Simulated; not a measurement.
# V2O6, a composed functional: a self-consistent calculation at fixed positions

Program: an electronic-structure code (development build), plane waves with its own PAW datasets. The cell is a known structure type with other elements put in, then strained and with its atoms displaced. It was generated, and needn't be a real material.

## Input

Lengths are in Å, energies in eV and positions fractional. Keys for the starting density, mixing and convergence are left out.

```yaml
crystal:
  lattice:
    - [2.610286, 0.000688, -0.001191]
    - [-1.304548, 2.262058, 8.2e-05]
    - [-0.004695, -0.002336, 10.285741]
  atoms:
    - { symbol: V, position: [0.671557, 0.340246, 0.249671], spin: 2.0 }
    - { symbol: V, position: [0.340583, 0.663685, 0.75027], spin: -2.0 }
    - { symbol: O, position: [0.334418, 0.678691, 0.145494] }
    - { symbol: O, position: [0.667495, 0.31216, 0.645889] }
    - { symbol: O, position: [0.332815, 0.667687, 0.356498] }
    - { symbol: O, position: [0.656435, 0.330675, 0.857273] }
    - { symbol: O, position: [0.012332, 0.993582, 0.999358] }
    - { symbol: O, position: [0.02518, 0.013311, 0.50311] }
kpoints:
  mp_grid: { grid: [8, 8, 2], shift: [0.0, 0.0, 0.0] }
magnetization:
  spin_polarized: true
scf:
  occupations: { method: fermi_dirac }
hamiltonian:
  pseudopotentials: { kind: paw }
  xc: { exchange: r2scan, correlation: pbesol }
basis:
  ecutwfc: 500
```

## Result

- Free energy: -9249.2913 eV per cell, -1156.1614 eV per atom (its zero depends on the PAW datasets)
- Energy extrapolated to zero smearing: -9249.2297 eV per cell
- Valence electrons: 62
- k-points at the start of the run: 68
- Spin: collinear
- Total spin moment of the cell: about -5.3 μB

Electrons near each atom are the smooth valence density's integral over a sphere (radii in Å: V 1.40, O 0.95). The spheres may overlap, only waves up to 11 Å⁻¹ are summed, and the values aren't ionic charges. The spin moments are the program's own, from other spheres that don't overlap.

| Atom | Electrons | Spin moment, μB |
|---|---|---|
| V 1 | 14.65 | -0.20 |
| V 2 | 14.66 | -0.19 |
| O 3 | 5.89 | -0.21 |
| O 4 | 5.89 | -0.22 |
| O 5 | 5.87 | -0.21 |
| O 6 | 5.87 | -0.23 |
| O 7 | 5.15 | -1.83 |
| O 8 | 5.15 | -1.82 |

Long-wave Fourier components of the smooth valence density, as its integral over the cell times exp(-iG·r), in electrons:

| h k l | d, Å | Re | Im |
|---|---|---|---|
| 0 0 1 | 10.286 | 0.08 | 0.13 |
| 0 0 2 | 5.143 | -16.3 | -0.08 |
| 0 0 3 | 3.429 | -0.05 | 0.34 |
| 0 0 4 | 2.571 | 8.42 | 0.23 |
| 0 1 0 | 2.262 | -6.67 | -0.15 |
| 1 0 0 | 2.261 | -7.27 | -0.63 |
| 1 -1 0 | 2.260 | -7.03 | -0.42 |
| 0 1 -1 | 2.210 | 0.99 | 0.10 |
| 0 1 1 | 2.209 | -1.18 | 0.87 |
| 1 0 -1 | 2.209 | -1.70 | 0.73 |
| 1 0 1 | 2.208 | 1.55 | -0.21 |
| 1 -1 -1 | 2.208 | 2.19 | -0.83 |
| 1 -1 1 | 2.208 | -1.94 | -0.12 |
| 0 1 -2 | 2.071 | 13.6 | 0.44 |

This state isn't known to be the ground state.
